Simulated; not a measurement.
# La3Si7, PBE0: a self-consistent calculation at fixed positions

Program: an electronic-structure code (development build), plane waves with its own PAW datasets. The cell is a known structure type with other elements put in, at an estimated volume. It was generated, and needn't be a real material.

## Input

Lengths are in Å, energies in eV and positions fractional. Keys for the starting density, mixing and convergence are left out.

```yaml
crystal:
  lattice:
    - [4.161263, 0.0, 0.0]
    - [2.080631, -11.866667, 0.0]
    - [0.0, 0.0, -4.241914]
  atoms:
    - { symbol: La, position: [0.0, 0.0, 0.0] }
    - { symbol: La, position: [0.1833, 0.6334, 0.0] }
    - { symbol: La, position: [0.8167, 0.3666, 0.0] }
    - { symbol: Si, position: [0.5, 0.0, 0.5] }
    - { symbol: Si, position: [0.4047, 0.1906, 0.0] }
    - { symbol: Si, position: [0.5953, 0.8094, 0.0] }
    - { symbol: Si, position: [0.0969, 0.8062, 0.5] }
    - { symbol: Si, position: [0.9031, 0.1938, 0.5] }
    - { symbol: Si, position: [0.2869, 0.4262, 0.5] }
    - { symbol: Si, position: [0.7131, 0.5738, 0.5] }
kpoints:
  mp_grid: { grid: [3, 1, 3], shift: [0, 0, 0] }
magnetization:
  spin_polarized: false
scf:
  occupations: { method: fermi_dirac, width: 0.1107 }
hamiltonian:
  pseudopotentials: { kind: paw }
  xc: pbe0
basis:
  ecutwfc: 420
```

## Result

The hybrid ran on the mesh above. Its free energy and density were then corrected to a 5×2×4 mesh, by adding the change that a PBE run showed between the two meshes.

- Free energy: -23217.6417 eV per cell, -2321.7642 eV per atom (its zero depends on the PAW datasets)
- Valence electrons: 61
- k-points at the start of the run: 4
- Spin: not polarised

Electrons near each atom are the smooth valence density's integral over a sphere (radii in Å: La 1.40, Si 1.40). The spheres may overlap, only waves up to 11 Å⁻¹ are summed, and the values aren't ionic charges.

| Atom | Electrons |
|---|---|
| La 1 | 8.37 |
| La 2 | 8.35 |
| La 3 | 8.35 |
| Si 4 | 3.08 |
| Si 5 | 3.09 |
| Si 6 | 3.09 |
| Si 7 | 3.08 |
| Si 8 | 3.08 |
| Si 9 | 3.19 |
| Si 10 | 3.19 |

Long-wave Fourier components of the smooth valence density, as its integral over the cell times exp(-iG·r), in electrons:

| h k l | d, Å | Re | Im |
|---|---|---|---|
| 0 1 0 | 11.867 | -1.13 | 0.00 |
| 0 2 0 | 5.933 | 4.18 | 0.00 |
| 0 0 1 | 4.242 | 12.8 | 0.00 |
| 1 0 0 | 4.099 | 8.22 | 0.00 |
| 1 1 0 | 4.099 | 8.22 | 0.00 |
| 0 1 1 | 3.994 | -0.35 | 0.00 |
| 0 1 -1 | 3.994 | -0.35 | 0.00 |
| 0 3 0 | 3.956 | 10.1 | 0.00 |
| 1 -1 0 | 3.683 | -4.42 | 0.00 |
| 1 2 0 | 3.683 | -4.43 | 0.00 |
| 0 2 1 | 3.451 | 0.69 | 0.00 |
| 0 2 -1 | 3.451 | 0.69 | 0.00 |
| 1 3 0 | 3.129 | 8.13 | 0.00 |
| 1 -2 0 | 3.129 | 8.13 | 0.00 |

This state isn't known to be the ground state.
